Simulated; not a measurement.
# Os2B2Sm, a composed functional: a self-consistent calculation at fixed positions

Program: an electronic-structure code (development build), plane waves with its own PAW datasets. The cell is a known structure type with other elements put in, then strained and with its atoms displaced. It was generated, and needn't be a real material.

## Input

Lengths are in Å, energies in eV and positions fractional. Keys for the starting density, mixing and convergence are left out.

```yaml
crystal:
  lattice:
    - [-0.032577, 3.760539, 0.004064]
    - [3.689878, -0.032577, -0.01188]
    - [1.842699, 1.859176, -4.393571]
  atoms:
    - { symbol: Os, position: [0.708375, 0.253779, 0.524639] }
    - { symbol: Os, position: [0.261671, 0.744327, 0.472376] }
    - { symbol: B, position: [0.390592, 0.401006, 0.228646] }
    - { symbol: B, position: [0.632925, 0.618938, 0.731718] }
    - { symbol: Sm, position: [0.969964, 0.013349, 0.012586] }
kpoints:
  mp_grid: { grid: [5, 5, 4], shift: [0.0, 0.0, 0.5] }
magnetization:
  spin_polarized: false
scf:
  occupations: { method: methfessel_paxton, width: 0.0195 }
  lower_state_search: "off"
hamiltonian:
  pseudopotentials: { kind: paw }
  xc: { exchange: pbe, correlation: pbe }
basis:
  ecutwfc: 420
```

## Result

- Free energy: -31320.8736 eV per cell, -6264.1747 eV per atom (its zero depends on the PAW datasets)
- Energy extrapolated to zero smearing: -31320.8736 eV per cell
- Valence electrons: 54
- k-points at the start of the run: 50
- Spin: not polarised

Electrons near each atom are the smooth valence density's integral over a sphere (radii in Å: Os 1.40, B 1.15, Sm 1.40). The spheres may overlap, only waves up to 11 Å⁻¹ are summed, and the values aren't ionic charges.

| Atom | Electrons |
|---|---|
| Os 1 | 15.66 |
| Os 2 | 15.64 |
| B 3 | 3.19 |
| B 4 | 3.40 |
| Sm 5 | 14.15 |

Long-wave Fourier components of the smooth valence density, as its integral over the cell times exp(-iG·r), in electrons:

| h k l | d, Å | Re | Im |
|---|---|---|---|
| 0 0 1 | 4.390 | -12.3 | -1.15 |
| 1 0 0 | 3.459 | 3.78 | 1.74 |
| 1 0 1 | 3.454 | 7.51 | 0.97 |
| 0 1 1 | 3.409 | 11.5 | -1.67 |
| 0 1 0 | 3.393 | 6.52 | -0.66 |
| 1 -1 0 | 2.657 | -5.94 | 0.63 |
| 1 1 1 | 2.611 | -5.84 | -1.55 |
| 1 0 -1 | 2.312 | 11.5 | 1.81 |
| 1 0 2 | 2.307 | 9.53 | 0.63 |
| 0 1 2 | 2.300 | 2.74 | -1.38 |
| 0 1 -1 | 2.286 | 5.49 | -0.20 |
| 1 -1 -1 | 2.279 | 17.5 | 3.05 |
| 1 -1 1 | 2.267 | 18.7 | 2.45 |
| 1 1 2 | 2.247 | 18.0 | 1.14 |

This state isn't known to be the ground state.
